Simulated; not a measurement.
# Pb5Ca, a composed functional: a self-consistent calculation at fixed positions

Program: an electronic-structure code (development build), plane waves with its own PAW datasets. The cell is a known structure type with other elements put in, at an estimated volume. It was generated, and needn't be a real material.

## Input

Lengths are in Å, energies in eV and positions fractional. Keys for the starting density, mixing and convergence are left out.

```yaml
crystal:
  lattice:
    - [3.239583, 5.611118, 0.0]
    - [-3.239583, 5.611118, 0.0]
    - [0.0, 0.0, 5.287746]
  atoms:
    - { symbol: Pb, position: [0.3333, 0.3334, 0.0] }
    - { symbol: Pb, position: [0.6666, 0.6667, 0.0] }
    - { symbol: Pb, position: [0.5, 0.5, 0.5] }
    - { symbol: Pb, position: [0.5, 0.0, 0.5] }
    - { symbol: Pb, position: [0.0, 0.5, 0.5] }
    - { symbol: Ca, position: [0.0, 0.0, 0.0] }
kpoints:
  mp_grid: { grid: [2, 2, 2], shift: [0, 0, 0] }
magnetization:
  spin_polarized: false
scf:
  occupations: { method: fermi_dirac, width: 0.126 }
hamiltonian:
  pseudopotentials: { kind: paw }
  xc: { preset: r2scan0, exx: 0.307 }
basis:
  ecutwfc: 500
```

## Result

The hybrid ran on the mesh above. Its free energy and density were then corrected to a 3×3×4 mesh, by adding the change that an r2SCAN run showed between the two meshes.

- Free energy: -61410.3069 eV per cell, -10235.0512 eV per atom (its zero depends on the PAW datasets)
- Valence electrons: 80
- k-points at the start of the run: 6
- Spin: not polarised

Electrons near each atom are the smooth valence density's integral over a sphere (radii in Å: Pb 1.40, Ca 1.40). The spheres may overlap, only waves up to 11 Å⁻¹ are summed, and the values aren't ionic charges.

| Atom | Electrons |
|---|---|
| Pb 1 | 12.03 |
| Pb 2 | 12.03 |
| Pb 3 | 12.05 |
| Pb 4 | 12.04 |
| Pb 5 | 12.04 |
| Ca 6 | 8.17 |

Long-wave Fourier components of the smooth valence density, as its integral over the cell times exp(-iG·r), in electrons:

| h k l | d, Å | Re | Im |
|---|---|---|---|
| 1 0 0 | 5.611 | -15.0 | 0.00 |
| 0 1 0 | 5.611 | -15.0 | 0.00 |
| 1 1 0 | 5.611 | -14.9 | 0.00 |
| 0 0 1 | 5.288 | -3.41 | 0.00 |
| 0 1 1 | 3.848 | 6.51 | 0.00 |
| 0 1 -1 | 3.848 | 6.51 | 0.00 |
| 1 0 1 | 3.848 | 6.51 | 0.00 |
| 1 0 -1 | 3.848 | 6.51 | 0.00 |
| 1 1 1 | 3.848 | 6.47 | 0.00 |
| 1 1 -1 | 3.848 | 6.47 | 0.00 |
| 1 -1 0 | 3.240 | 13.7 | 0.01 |
| 2 1 0 | 3.240 | 13.7 | 0.01 |
| 1 2 0 | 3.240 | 13.7 | -0.01 |
| 2 0 0 | 2.806 | 19.0 | 0.00 |

This state isn't known to be the ground state.
